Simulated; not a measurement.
# Au4P6, r2SCAN: a self-consistent calculation at fixed positions

Program: an electronic-structure code (development build), plane waves with its own PAW datasets. The cell is strained, with displaced atoms. It was generated, and needn't be a real material.

## Input

Lengths are in Å, energies in eV and positions fractional. Keys for the starting density, mixing and convergence are left out.

```yaml
crystal:
  lattice:
    - [5.644181, 0.013741, -0.058757]
    - [2.80517, -6.962873, -0.142408]
    - [1.463985, -0.065984, -4.324115]
  atoms:
    - { symbol: Au, position: [0.100285, 0.778928, 0.984664] }
    - { symbol: Au, position: [0.897557, 0.208677, 0.982119] }
    - { symbol: Au, position: [0.502742, 0.516177, 0.525469] }
    - { symbol: Au, position: [0.982101, 0.506617, 0.481328] }
    - { symbol: P, position: [0.687949, 0.001319, 0.502542] }
    - { symbol: P, position: [0.279935, 0.010907, 0.520925] }
    - { symbol: P, position: [0.557639, 0.243769, 0.807065] }
    - { symbol: P, position: [0.185354, 0.257318, 0.178023] }
    - { symbol: P, position: [0.456454, 0.759018, 0.160974] }
    - { symbol: P, position: [0.749368, 0.748147, 0.848196] }
kpoints:
  mp_grid: { grid: [4, 3, 4], shift: [0.5, 0.5, 0.0] }
magnetization:
  spin_polarized: false
scf:
  occupations: { method: fermi_dirac }
  lower_state_search: "off"
hamiltonian:
  pseudopotentials: { kind: paw }
  xc: r2scan
basis:
  ecutwfc: 500
```

## Result

- Free energy: -57207.4398 eV per cell, -5720.7440 eV per atom (its zero depends on the PAW datasets)
- Energy extrapolated to zero smearing: -57207.4343 eV per cell
- Valence electrons: 106
- k-points at the start of the run: 24
- Spin: not polarised

Electrons near each atom are the smooth valence density's integral over a sphere (radii in Å: Au 1.40, P 1.39). The spheres may overlap, only waves up to 11 Å⁻¹ are summed, and the values aren't ionic charges.

| Atom | Electrons |
|---|---|
| Au 1 | 18.07 |
| Au 2 | 18.23 |
| Au 3 | 18.23 |
| Au 4 | 18.19 |
| P 5 | 4.77 |
| P 6 | 4.73 |
| P 7 | 5.35 |
| P 8 | 5.28 |
| P 9 | 5.61 |
| P 10 | 5.59 |

Long-wave Fourier components of the smooth valence density, as the integral over the cell of the density times exp(-iG·r), in electrons:

| h k l | d, Å | Re | Im |
|---|---|---|---|
| 0 1 0 | 6.967 | -18.5 | 2.47 |
| 1 0 0 | 5.001 | 18.2 | 2.59 |
| 1 1 0 | 4.951 | 16.8 | -3.36 |
| 0 0 1 | 4.307 | -0.04 | 4.13 |
| 1 1 1 | 3.928 | 16.0 | 9.13 |
| 1 0 1 | 3.888 | 16.6 | -3.78 |
| 0 1 1 | 3.718 | 28.4 | -0.11 |
| 0 1 -1 | 3.611 | 27.6 | -1.08 |
| 1 -1 0 | 3.527 | -9.00 | 0.37 |
| 0 2 0 | 3.483 | -2.30 | -5.66 |
| 1 2 0 | 3.475 | -9.80 | 1.77 |
| 1 2 1 | 3.091 | -5.04 | -8.13 |
| 1 -1 1 | 3.033 | -4.15 | 3.99 |
| 1 0 -1 | 2.867 | 21.1 | 0.98 |

This state isn't known to be the ground state.
